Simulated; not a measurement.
# TbBi, a composed functional: a self-consistent calculation at fixed positions

Program: an electronic-structure code (development build), plane waves with its own PAW datasets. The cell is a known structure type with other elements put in, at an estimated volume. It was generated, and needn't be a real material.

## Input

Lengths are in Å, energies in eV and positions fractional. Keys for the starting density, mixing and convergence are left out.

```yaml
crystal:
  lattice:
    - [0.0, 3.171817, 3.171817]
    - [3.171817, 0.0, 3.171817]
    - [3.171817, 3.171817, 0.0]
  atoms:
    - { symbol: Tb, position: [0.0, 0.0, 0.0] }
    - { symbol: Bi, position: [0.5, 0.5, 0.5] }
kpoints:
  mp_grid: { grid: [3, 3, 3], shift: [0, 0, 0] }
magnetization:
  spin_polarized: false
scf:
  occupations: { method: fermi_dirac }
hamiltonian:
  pseudopotentials: { kind: paw }
  xc:
    exchange: pbe
    correlation: pbe
    exx: { coeff: 0.48, omega: 0.16 }
basis:
  ecutwfc: 420
```

## Result

The hybrid ran on the mesh above. Its free energy and density were then corrected to a 5×5×5 mesh, by adding the change that a PBE run showed between the two meshes.

- Free energy: -22346.0313 eV per cell, -11173.0157 eV per atom (its zero depends on the PAW datasets)
- Valence electrons: 34
- Spin: not polarised

Electrons near each atom are the smooth valence density's integral over a sphere (radii in Å: Tb 1.40, Bi 1.40). The spheres may overlap, only waves up to 11 Å⁻¹ are summed, and the values aren't ionic charges.

| Atom | Electrons |
|---|---|
| Tb 1 | 16.51 |
| Bi 2 | 13.12 |

Long-wave Fourier components of the smooth valence density, as its integral over the cell times exp(-iG·r), in electrons:

| h k l | d, Å | Re | Im |
|---|---|---|---|
| 0 0 1 | 3.663 | 3.38 | 0.00 |
| 0 1 0 | 3.663 | 3.38 | 0.00 |
| 1 0 0 | 3.663 | 3.38 | 0.00 |
| 1 1 1 | 3.663 | 3.38 | 0.00 |
| 0 1 1 | 3.172 | 20.2 | 0.00 |
| 1 0 1 | 3.172 | 20.2 | 0.00 |
| 1 1 0 | 3.172 | 20.3 | 0.00 |
| 0 1 -1 | 2.243 | 14.0 | 0.00 |
| 1 0 -1 | 2.243 | 14.0 | 0.00 |
| 1 1 2 | 2.243 | 14.1 | 0.00 |
| 1 2 1 | 2.243 | 14.0 | 0.00 |
| 1 -1 0 | 2.243 | 14.1 | 0.00 |
| 2 1 1 | 2.243 | 14.0 | 0.00 |
| 1 1 -1 | 1.913 | 3.31 | 0.00 |

A later search on this cell and these settings reached a lower state, so the state above isn't the ground state.
